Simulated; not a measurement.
# Li2CuO2, r2SCAN with spin-orbit coupling: a self-consistent calculation at fixed positions

Program: an electronic-structure code (development build), plane waves with its own PAW datasets. The cell is strained, with displaced atoms. It was generated, and needn't be a real material.

## Input

Lengths are in Å, energies in eV and positions fractional. Keys for the starting density, mixing and convergence are left out.

```yaml
crystal:
  lattice:
    - [-0.029056, 2.753001, 0.040919]
    - [3.548509, -0.037163, 0.02601]
    - [1.726366, 1.290793, -4.658011]
  atoms:
    - { symbol: Li, position: [0.281237, 0.8375, 0.434053] }
    - { symbol: Li, position: [0.773063, 0.214378, 0.585886] }
    - { symbol: Cu, position: [0.053242, 0.460402, 0.024096], spin: 1, spin_axis: [0.33635, 0.25149, -0.90753] }
    - { symbol: O, position: [0.396351, 0.415875, 0.27644] }
    - { symbol: O, position: [0.586475, 0.696167, 0.671901] }
kpoints:
  mp_grid: { grid: [7, 5, 4], shift: [0.0, 0.5, 0.5] }
magnetization:
  noncollinear: true
  spin_orbit: true
scf:
  occupations: { method: fermi_dirac }
hamiltonian:
  pseudopotentials: { kind: paw_fr }
  xc: r2scan
basis:
  ecutwfc: 500
```

## Result

- Free energy: -8178.1399 eV per cell, -1635.6280 eV per atom (its zero depends on the PAW datasets)
- Energy extrapolated to zero smearing: -8178.1395 eV per cell
- Valence electrons: 37
- k-points at the start of the run: 140
- Spin: spinor wavefunctions
- Total spin moment of the cell: about (0.3, 0.2, -0.9) μB

Electrons near each atom are the smooth valence density's integral over a sphere (radii in Å: Li 1.40, Cu 1.40, O 0.95). The spheres may overlap, only waves up to 11 Å⁻¹ are summed, and the values aren't ionic charges. The spin moments are the program's own, under a smooth weight round each atom that overlaps its neighbours', so an atom can show some of a neighbour's spin and they needn't add up to the total.

| Atom | Electrons | Spin moment (x, y, z), μB |
|---|---|---|
| Li 1 | 5.08 | 0.02, 0.01, -0.05 |
| Li 2 | 4.15 | 0.01, 0.01, -0.04 |
| Cu 3 | 19.29 | 0.21, 0.16, -0.57 |
| O 4 | 5.82 | 0.10, 0.08, -0.28 |
| O 5 | 5.77 | 0.07, 0.05, -0.17 |

Long-wave Fourier components of the smooth valence density, as the integral over the cell of the density times exp(-iG·r), in electrons:

| h k l | d, Å | Re | Im |
|---|---|---|---|
| 0 0 1 | 4.690 | 8.81 | -2.78 |
| 0 1 0 | 3.335 | -18.9 | -1.74 |
| 0 1 1 | 3.302 | -19.6 | -0.64 |
| 1 0 0 | 2.662 | 5.85 | -4.86 |
| 1 0 1 | 2.620 | 8.36 | -6.48 |
| 0 1 -1 | 2.363 | -8.11 | -8.19 |
| 0 0 2 | 2.345 | 8.53 | -5.98 |
| 0 1 2 | 2.328 | -7.13 | 0.99 |
| 1 -1 0 | 2.197 | -7.10 | 9.36 |
| 1 1 1 | 2.152 | -8.56 | 3.21 |
| 1 0 -1 | 2.096 | 18.3 | -2.85 |
| 1 0 2 | 2.036 | 17.5 | -5.30 |
| 1 -1 -1 | 2.001 | -7.63 | 4.88 |
| 1 1 0 | 1.980 | -8.19 | -0.11 |

This state isn't known to be the ground state.
